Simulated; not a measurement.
# F6BeHg, a composed functional: a self-consistent calculation at fixed positions

Program: an electronic-structure code (development build), plane waves with its own PAW datasets. The cell is a known structure type with other elements put in, at an estimated volume. It was generated, and needn't be a real material.

## Input

Lengths are in Å, energies in eV and positions fractional. Keys for the starting density, mixing and convergence are left out.

```yaml
crystal:
  lattice:
    - [5.07171, 0.0, 0.0]
    - [-2.535855, 4.392231, 0.0]
    - [0.0, -2.928151, 4.702804]
  atoms:
    - { symbol: F, position: [0.2385, 0.857, 0.7855] }
    - { symbol: F, position: [0.9285, 0.167, 0.7855] }
    - { symbol: F, position: [0.6185, 0.547, 0.7855] }
    - { symbol: F, position: [0.7615, 0.143, 0.2145] }
    - { symbol: F, position: [0.0715, 0.833, 0.2145] }
    - { symbol: F, position: [0.3815, 0.453, 0.2145] }
    - { symbol: Be, position: [0.0, 0.0, 0.0] }
    - { symbol: Hg, position: [0.5, 0.0, 0.5] }
kpoints:
  mp_grid: { grid: [4, 5, 4], shift: [0.5, 0.0, 0.5] }
magnetization:
  spin_polarized: false
scf:
  occupations: { method: fermi_dirac }
  lower_state_search: "off"
hamiltonian:
  pseudopotentials: { kind: paw }
  xc: { exchange: r2scan, correlation: pbesol }
basis:
  ecutwfc: 500
```

## Result

- Free energy: -18798.9320 eV per cell, -2349.8665 eV per atom (its zero depends on the PAW datasets)
- Energy extrapolated to zero smearing: -18798.7995 eV per cell
- Valence electrons: 64
- k-points at the start of the run: 40
- Spin: not polarised

Electrons near each atom are the smooth valence density's integral over a sphere (radii in Å: F 0.96, Be 1.31, Hg 1.40). The spheres may overlap, only waves up to 11 Å⁻¹ are summed, and the values aren't ionic charges.

| Atom | Electrons |
|---|---|
| F 1 | 6.64 |
| F 2 | 6.64 |
| F 3 | 6.64 |
| F 4 | 6.64 |
| F 5 | 6.64 |
| F 6 | 6.64 |
| Be 7 | 2.32 |
| Hg 8 | 18.24 |

Long-wave Fourier components of the smooth valence density, as its integral over the cell times exp(-iG·r), in electrons:

| h k l | d, Å | Re | Im |
|---|---|---|---|
| 0 0 1 | 4.703 | -6.50 | 0.00 |
| 1 0 0 | 4.194 | -11.4 | 0.00 |
| 1 -1 0 | 4.194 | -11.4 | 0.00 |
| 0 1 -1 | 4.194 | -11.4 | 0.00 |
| 1 0 -1 | 3.729 | 16.7 | 0.00 |
| 1 -1 1 | 3.729 | 16.7 | 0.00 |
| 0 1 0 | 3.729 | 16.7 | 0.00 |
| 0 1 -2 | 2.750 | 11.0 | 0.00 |
| 1 0 1 | 2.750 | 11.0 | 0.00 |
| 1 -1 -1 | 2.750 | 11.0 | 0.00 |
| 2 -1 0 | 2.536 | -3.55 | 0.00 |
| 1 1 -1 | 2.536 | -3.55 | 0.00 |
| 1 -2 1 | 2.536 | -3.55 | 0.00 |
| 1 0 -2 | 2.374 | -11.4 | 0.00 |

This state isn't known to be the ground state.
